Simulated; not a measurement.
# BiN2Th2, r2SCAN: a self-consistent calculation at fixed positions

Program: an electronic-structure code (development build), plane waves with its own PAW datasets. The cell is strained, with displaced atoms. It was generated, and needn't be a real material.

## Input

Lengths are in Å, energies in eV and positions fractional. Keys for the starting density, mixing and convergence are left out.

```yaml
crystal:
  lattice:
    - [-0.020771, 4.184627, 0.018481]
    - [4.160694, -0.020771, 0.016229]
    - [2.04284, 2.051043, -6.974434]
  atoms:
    - { symbol: Bi, position: [0.997111, 0.965185, 0.017852] }
    - { symbol: "N", position: [0.278074, 0.747701, 0.497752] }
    - { symbol: "N", position: [0.749145, 0.22264, 0.505404] }
    - { symbol: Th, position: [0.330339, 0.341281, 0.321484] }
    - { symbol: Th, position: [0.660278, 0.636999, 0.685192] }
kpoints:
  mp_grid: { grid: [5, 5, 3], shift: [0.0, 0.0, 0.0] }
magnetization:
  spin_polarized: false
scf:
  occupations: { method: fermi_dirac }
  lower_state_search: "off"
hamiltonian:
  pseudopotentials: { kind: paw }
  xc: r2scan
basis:
  ecutwfc: 500
```

## Result

- Free energy: -39677.6507 eV per cell, -7935.5301 eV per atom (its zero depends on the PAW datasets)
- Energy extrapolated to zero smearing: -39677.6193 eV per cell
- Valence electrons: 49
- k-points at the start of the run: 38
- Spin: not polarised

Electrons near each atom are the smooth valence density's integral over a sphere (radii in Å: Bi 1.40, N 1.02, Th 1.40). The spheres may overlap, only waves up to 11 Å⁻¹ are summed, and the values aren't ionic charges.

| Atom | Electrons |
|---|---|
| Bi 1 | 12.90 |
| N 2 | 4.89 |
| N 3 | 4.88 |
| Th 4 | 8.53 |
| Th 5 | 8.51 |

Long-wave Fourier components of the smooth valence density, as the integral over the cell of the density times exp(-iG·r), in electrons:

| h k l | d, Å | Re | Im |
|---|---|---|---|
| 0 0 1 | 6.991 | -4.41 | -1.22 |
| 1 0 0 | 4.019 | 3.44 | 0.05 |
| 1 0 1 | 3.999 | 3.96 | -1.07 |
| 0 1 0 | 3.996 | 3.55 | 1.80 |
| 0 1 1 | 3.979 | 4.05 | 0.81 |
| 0 0 2 | 3.496 | 10.4 | -1.93 |
| 1 0 -1 | 3.127 | 17.3 | 1.42 |
| 0 1 -1 | 3.116 | 15.1 | 3.30 |
| 1 0 2 | 3.100 | 15.7 | -1.73 |
| 0 1 2 | 3.092 | 16.5 | 0.19 |
| 1 -1 0 | 2.965 | 8.13 | -0.57 |
| 1 1 1 | 2.936 | 8.02 | 1.54 |
| 1 -1 -1 | 2.731 | 10.2 | -1.67 |
| 1 -1 1 | 2.729 | 11.1 | -3.27 |

This state isn't known to be the ground state.
